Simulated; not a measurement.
# As4Te5, PBE: a self-consistent calculation at fixed positions

Program: an electronic-structure code (development build), plane waves with its own PAW datasets. The cell is a crystal's, with a point defect. It was generated, and needn't be a real material.

## Input

Lengths are in Å, energies in eV and positions fractional. Keys for the starting density, mixing and convergence are left out.

```yaml
crystal:
  lattice:
    - [-0.059187, 4.062745, -0.091882]
    - [7.283736, -2.137067, -0.050895]
    - [1.023438, 0.212387, -9.902494]
  atoms:
    - { symbol: As, position: [0.183171, 0.390474, 0.862907] }
    - { symbol: As, position: [0.793915, 0.613418, 0.13318] }
    - { symbol: As, position: [0.59518, 0.220777, 0.540853] }
    - { symbol: As, position: [0.430081, 0.774132, 0.446553] }
    - { symbol: Te, position: [0.00894, 0.071761, 0.716821] }
    - { symbol: Te, position: [0.955683, 0.952385, 0.295022] }
    - { symbol: Te, position: [0.763884, 0.553143, 0.670114] }
    - { symbol: Te, position: [0.196055, 0.451749, 0.337897] }
    - { symbol: Te, position: [0.588833, 0.246325, 0.035796] }
kpoints:
  mp_grid: { grid: [5, 3, 2], shift: [0.0, 0.0, 0.5] }
magnetization:
  spin_polarized: false
scf:
  occupations: { method: fermi_dirac }
  lower_state_search: "off"
hamiltonian:
  pseudopotentials: { kind: paw }
  xc: pbe
basis:
  ecutwfc: 420
```

## Result

- Free energy: -54322.6169 eV per cell, -6035.8463 eV per atom (its zero depends on the PAW datasets)
- Energy extrapolated to zero smearing: -54322.5419 eV per cell
- Valence electrons: 140
- k-points at the start of the run: 15
- Spin: not polarised

Electrons near each atom are the smooth valence density's integral over a sphere (radii in Å: As 1.40, Te 1.40). The spheres may overlap, only waves up to 11 Å⁻¹ are summed, and the values aren't ionic charges.

| Atom | Electrons |
|---|---|
| As 1 | 13.79 |
| As 2 | 13.59 |
| As 3 | 13.72 |
| As 4 | 13.86 |
| Te 5 | 13.97 |
| Te 6 | 14.06 |
| Te 7 | 14.00 |
| Te 8 | 13.96 |
| Te 9 | 14.01 |

Long-wave Fourier components of the smooth valence density, as its integral over the cell times exp(-iG·r), in electrons:

| h k l | d, Å | Re | Im |
|---|---|---|---|
| 0 0 1 | 9.880 | -16.2 | -3.56 |
| 0 1 0 | 7.203 | -16.8 | -15.5 |
| 0 1 1 | 6.175 | 9.31 | -14.0 |
| 0 1 -1 | 5.521 | -29.6 | -11.1 |
| 0 0 2 | 4.940 | -5.86 | -1.72 |
| 0 1 2 | 4.316 | -2.89 | -9.16 |
| 1 -1 0 | 3.941 | 11.4 | -3.01 |
| 1 0 0 | 3.872 | 5.17 | 11.2 |
| 0 1 -2 | 3.868 | -1.65 | -10.4 |
| 1 0 1 | 3.701 | 6.03 | 6.65 |
| 1 -1 1 | 3.677 | 8.08 | -8.99 |
| 1 -1 -1 | 3.645 | 5.07 | -13.2 |
| 0 2 0 | 3.601 | 4.94 | -4.14 |
| 0 2 1 | 3.519 | 10.0 | 1.56 |

This state isn't known to be the ground state.
